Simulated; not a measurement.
# CaF6Ti, PBE +U: a self-consistent calculation at fixed positions

Program: an electronic-structure code (development build), plane waves with its own PAW datasets. The cell is strained, with displaced atoms. It was generated, and needn't be a real material.

## Input

Lengths are in Å, energies in eV and positions fractional. Keys for the starting density, mixing and convergence are left out.

```yaml
crystal:
  lattice:
    - [2.94777, 1.700306, 4.813635]
    - [-2.950974, 1.703304, 4.814536]
    - [-2.946775, -5.109097, 0.002279]
  atoms:
    - { symbol: Ca, position: [0.00778, 0.493348, 0.505488] }
    - { symbol: F, position: [0.465995, 0.723214, 0.231124] }
    - { symbol: F, position: [0.950017, 0.231558, 0.715054] }
    - { symbol: F, position: [0.958527, 0.231245, 0.235358] }
    - { symbol: F, position: [0.534202, 0.279314, 0.766112] }
    - { symbol: F, position: [0.041628, 0.767344, 0.767829] }
    - { symbol: F, position: [0.035766, 0.77061, 0.274987] }
    - { symbol: Ti, position: [0.010209, 0.995935, 0.006127] }
kpoints:
  mp_grid: { grid: [4, 4, 4], shift: [0.0, 0.5, 0.5] }
magnetization:
  spin_polarized: false
scf:
  occupations: { method: fermi_dirac }
hamiltonian:
  pseudopotentials: { kind: paw }
  xc: pbe
  hubbard:
    projectors: all-electron-ortho-atomic
    sites: [{ species: Ti, l: d, u_eff: 1.25 }]
basis:
  ecutwfc: 420
```

## Result

- Free energy: -9177.1561 eV per cell, -1147.1445 eV per atom (its zero depends on the PAW datasets)
- Energy extrapolated to zero smearing: -9177.1561 eV per cell
- Valence electrons: 64
- k-points at the start of the run: 32
- Spin: not polarised

Electrons near each atom are the smooth valence density's integral over a sphere (radii in Å: Ca 1.40, F 0.96, Ti 1.40). The spheres may overlap, only waves up to 11 Å⁻¹ are summed, and the values aren't ionic charges.

| Atom | Electrons |
|---|---|
| Ca 1 | 8.58 |
| F 2 | 6.71 |
| F 3 | 6.70 |
| F 4 | 6.70 |
| F 5 | 6.70 |
| F 6 | 6.70 |
| F 7 | 6.70 |
| Ti 8 | 11.41 |

Eigenvalues of the Hubbard occupation matrices (for one spin):

- Ti 8 3d: 0.15 0.16 0.16 0.26 0.26

Long-wave Fourier components of the smooth valence density, as its integral over the cell times exp(-iG·r), in electrons:

| h k l | d, Å | Re | Im |
|---|---|---|---|
| 0 0 1 | 4.819 | 1.94 | -0.14 |
| 0 1 0 | 4.818 | 2.41 | -0.09 |
| 1 1 0 | 4.815 | 16.4 | -0.10 |
| 1 0 -1 | 4.814 | 1.97 | -0.12 |
| 1 0 0 | 4.172 | 27.4 | -0.34 |
| 0 1 1 | 4.171 | 27.1 | 0.31 |
| 1 1 -1 | 4.170 | 27.3 | 0.07 |
| 0 1 -1 | 2.952 | 1.55 | 1.64 |
| 1 1 1 | 2.950 | 2.34 | -0.08 |
| 1 -1 -1 | 2.949 | 1.54 | -0.50 |
| 1 2 0 | 2.949 | 2.60 | -0.43 |
| 1 0 -2 | 2.949 | 1.60 | -0.01 |
| 2 1 -1 | 2.947 | 2.60 | -0.77 |
| 1 0 1 | 2.517 | -2.72 | -0.62 |

This state isn't known to be the ground state.
